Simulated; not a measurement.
# Mg2V4O8, r2SCAN: a self-consistent calculation at fixed positions

Program: an electronic-structure code (development build), plane waves with its own PAW datasets. The cell matches entry 9009793 of the Crystallography Open Database, at 0.989 times its volume per atom.

## Input

Lengths are in Å, energies in eV and positions fractional. Keys for the starting density, mixing and convergence are left out.

```yaml
crystal:
  lattice:
    - [0.0, 4.18079759, 4.18079759]
    - [4.18079759, 0.0, 4.18079759]
    - [4.18079759, 4.18079759, 0.0]
  atoms:
    - { symbol: Mg, position: [0.0, 0.0, 0.0] }
    - { symbol: Mg, position: [0.25, 0.25, 0.25] }
    - { symbol: V, position: [0.625, 0.625, 0.625] }
    - { symbol: V, position: [0.125, 0.625, 0.625] }
    - { symbol: V, position: [0.625, 0.625, 0.125] }
    - { symbol: V, position: [0.625, 0.125, 0.625] }
    - { symbol: O, position: [0.389, 0.389, 0.389] }
    - { symbol: O, position: [0.417, 0.861, 0.861] }
    - { symbol: O, position: [0.389, 0.389, 0.833] }
    - { symbol: O, position: [0.861, 0.417, 0.861] }
    - { symbol: O, position: [0.833, 0.389, 0.389] }
    - { symbol: O, position: [0.861, 0.861, 0.861] }
    - { symbol: O, position: [0.389, 0.833, 0.389] }
    - { symbol: O, position: [0.861, 0.861, 0.417] }
kpoints:
  mp_grid: { grid: [4, 4, 4], shift: [0.0, 0.0, 0.0] }
magnetization:
  spin_polarized: false
scf:
  occupations: { method: fermi_dirac }
  lower_state_search: "off"
hamiltonian:
  pseudopotentials: { kind: paw }
  xc: r2scan
basis:
  ecutwfc: 500
```

## Result

- Free energy: -20083.8512 eV per cell, -1434.5608 eV per atom (its zero depends on the PAW datasets)
- Energy extrapolated to zero smearing: -20083.5768 eV per cell
- Valence electrons: 120
- k-points at the start of the run: 8
- Spin: not polarised

Electrons near each atom are the smooth valence density's integral over a sphere (radii in Å: Mg 1.40, V 1.40, O 0.95). The spheres may overlap, only waves up to 11 Å⁻¹ are summed, and the values aren't ionic charges.

| Atom | Electrons |
|---|---|
| Mg 1 | 9.54 |
| Mg 2 | 9.54 |
| V 3 | 13.12 |
| V 4 | 13.12 |
| V 5 | 13.12 |
| V 6 | 13.12 |
| O 7 | 5.83 |
| O 8 | 5.83 |
| O 9 | 5.83 |
| O 10 | 5.83 |
| O 11 | 5.83 |
| O 12 | 5.83 |
| O 13 | 5.83 |
| O 14 | 5.83 |

Long-wave Fourier components of the smooth valence density, as its integral over the cell times exp(-iG·r), in electrons:

| h k l | d, Å | Re | Im |
|---|---|---|---|
| 0 0 1 | 4.828 | -10.6 | 10.6 |
| 0 1 0 | 4.828 | -10.6 | 10.6 |
| 1 0 0 | 4.828 | -10.6 | 10.6 |
| 1 1 1 | 4.828 | -10.6 | -10.6 |
| 0 1 -1 | 2.956 | 15.1 | 0.00 |
| 1 0 -1 | 2.956 | 15.1 | 0.00 |
| 1 1 2 | 2.956 | 15.1 | 0.00 |
| 1 2 1 | 2.956 | 15.1 | 0.00 |
| 1 -1 0 | 2.956 | 15.1 | 0.00 |
| 2 1 1 | 2.956 | 15.1 | 0.00 |
| 0 1 2 | 2.521 | 15.8 | 15.8 |
| 0 2 1 | 2.521 | 15.8 | 15.8 |
| 1 0 2 | 2.521 | 15.8 | 15.8 |
| 1 1 -1 | 2.521 | 15.8 | -15.8 |

This state isn't known to be the ground state.
